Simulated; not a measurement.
# Ag2Ge2Ca, r2SCAN: a self-consistent calculation at fixed positions

Program: an electronic-structure code (development build), plane waves with its own PAW datasets. The cell is strained, with displaced atoms. It was generated, and needn't be a real material.

## Input

Lengths are in Å, energies in eV and positions fractional. Keys for the starting density, mixing and convergence are left out.

```yaml
crystal:
  lattice:
    - [-0.005158, 4.215553, -0.001625]
    - [4.205285, -0.005158, -2.0e-05]
    - [2.100089, 2.107248, -5.317722]
  atoms:
    - { symbol: Ag, position: [0.734784, 0.2358, 0.513157] }
    - { symbol: Ag, position: [0.218947, 0.717658, 0.526875] }
    - { symbol: Ge, position: [0.408807, 0.380164, 0.218906] }
    - { symbol: Ge, position: [0.587901, 0.621001, 0.779446] }
    - { symbol: Ca, position: [0.010189, 0.999169, 0.985526] }
kpoints:
  mp_grid: { grid: [5, 5, 4], shift: [0.0, 0.5, 0.5] }
magnetization:
  spin_polarized: false
scf:
  occupations: { method: fermi_dirac, width: 0.1119 }
  lower_state_search: "off"
hamiltonian:
  pseudopotentials: { kind: paw }
  xc: r2scan
basis:
  ecutwfc: 500
```

## Result

- Free energy: -25636.6526 eV per cell, -5127.3305 eV per atom (its zero depends on the PAW datasets)
- Energy extrapolated to zero smearing: -25636.6162 eV per cell
- Valence electrons: 76
- k-points at the start of the run: 50
- Spin: not polarised

Electrons near each atom are the smooth valence density's integral over a sphere (radii in Å: Ag 1.40, Ge 1.40, Ca 1.40). The spheres may overlap, only waves up to 11 Å⁻¹ are summed, and the values aren't ionic charges.

| Atom | Electrons |
|---|---|
| Ag 1 | 18.37 |
| Ag 2 | 18.34 |
| Ge 3 | 13.16 |
| Ge 4 | 13.35 |
| Ca 5 | 8.45 |

Long-wave Fourier components of the smooth valence density, as its integral over the cell times exp(-iG·r), in electrons:

| h k l | d, Å | Re | Im |
|---|---|---|---|
| 0 0 1 | 5.317 | -20.2 | 4.89 |
| 1 0 1 | 3.920 | -8.57 | -0.06 |
| 1 0 0 | 3.918 | -10.5 | -0.42 |
| 0 1 1 | 3.911 | -10.8 | 0.64 |
| 0 1 0 | 3.911 | -11.0 | -0.16 |
| 1 -1 0 | 2.981 | -0.71 | -0.09 |
| 1 1 1 | 2.974 | 0.01 | -3.75 |
| 1 0 2 | 2.714 | 14.9 | 0.91 |
| 1 0 -1 | 2.712 | 9.56 | -1.34 |
| 0 1 2 | 2.710 | 13.3 | 0.93 |
| 0 1 -1 | 2.710 | 17.1 | 0.11 |
| 0 0 2 | 2.658 | 10.3 | -4.95 |
| 1 -1 1 | 2.601 | 27.1 | -2.73 |
| 1 -1 -1 | 2.599 | 33.8 | 2.08 |

This state isn't known to be the ground state.
